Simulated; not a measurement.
# Si4Ho2, PBE with spin-orbit coupling: a self-consistent calculation at fixed positions

Program: an electronic-structure code (development build), plane waves with its own PAW datasets. The cell is a known structure type with other elements put in, at an estimated volume. It was generated, and needn't be a real material.

## Input

Lengths are in Å, energies in eV and positions fractional. Keys for the starting density, mixing and convergence are left out.

```yaml
crystal:
  lattice:
    - [1.8971561, 3.28597002, 0.0]
    - [-1.8971561, 3.28597002, 0.0]
    - [0.0, 0.0, 9.53073645]
  atoms:
    - { symbol: Si, position: [0.3333, 0.3334, 0.25] }
    - { symbol: Si, position: [0.3333, 0.3334, 0.75] }
    - { symbol: Si, position: [0.6666, 0.6667, 0.25] }
    - { symbol: Si, position: [0.6666, 0.6667, 0.75] }
    - { symbol: Ho, position: [0.0, 0.0, 0.0], spin: 4, spin_axis: [0.0, 0.0, 1.0] }
    - { symbol: Ho, position: [0.0, 0.0, 0.5], spin: -4, spin_axis: [0.0, 0.0, 1.0] }
kpoints:
  mp_grid: { grid: [6, 6, 2], shift: [0.0, 0.0, 0.5] }
magnetization:
  noncollinear: true
  spin_orbit: true
scf:
  occupations: { method: fermi_dirac, width: 0.0441 }
hamiltonian:
  pseudopotentials: { kind: paw_fr }
  xc: pbe
basis:
  ecutwfc: 420
```

## Result

- Free energy: -25209.8091 eV per cell, -4201.6349 eV per atom (its zero depends on the PAW datasets)
- Energy extrapolated to zero smearing: -25209.7845 eV per cell
- Valence electrons: 58
- k-points at the start of the run: 13
- Spin: spinor wavefunctions
- Total spin moment of the cell: about (0.0, 0.0, 0.0) μB

Electrons near each atom are the smooth valence density's integral over a sphere (radii in Å: Si 1.40, Ho 1.40). The spheres may overlap, only waves up to 11 Å⁻¹ are summed, and the values aren't ionic charges. The spin moments are the program's own, under a smooth weight round each atom that overlaps its neighbours', so an atom can show some of a neighbour's spin and they needn't add up to the total.

| Atom | Electrons | Spin moment (x, y, z), μB |
|---|---|---|
| Si 1 | 3.87 | 0.00, 0.00, 0.00 |
| Si 2 | 3.87 | 0.00, 0.00, 0.00 |
| Si 3 | 3.87 | 0.00, 0.00, 0.00 |
| Si 4 | 3.87 | 0.00, 0.00, 0.00 |
| Ho 5 | 18.86 | 0.00, 0.00, 3.19 |
| Ho 6 | 18.86 | 0.00, 0.00, -3.19 |

Long-wave Fourier components of the smooth valence density, as its integral over the cell times exp(-iG·r), in electrons:

| h k l | d, Å | Re | Im |
|---|---|---|---|
| 0 0 2 | 4.765 | 24.5 | 0.00 |
| 0 1 0 | 3.286 | 25.8 | 0.00 |
| 1 0 0 | 3.286 | 25.8 | 0.00 |
| 1 1 0 | 3.286 | 25.8 | 0.00 |
| 0 1 2 | 2.705 | 26.6 | 0.00 |
| 0 1 -2 | 2.705 | 26.6 | 0.00 |
| 1 0 2 | 2.705 | 26.6 | 0.00 |
| 1 0 -2 | 2.705 | 26.6 | 0.00 |
| 1 1 2 | 2.705 | 26.6 | 0.00 |
| 1 1 -2 | 2.705 | 26.6 | 0.00 |
| 0 0 4 | 2.383 | 24.1 | 0.00 |
| 0 1 4 | 1.929 | 18.0 | 0.00 |
| 0 1 -4 | 1.929 | 18.0 | 0.00 |
| 1 0 4 | 1.929 | 18.0 | 0.00 |

This state isn't known to be the ground state. An open f shell has many self-consistent states, and a run often ends in a higher one.
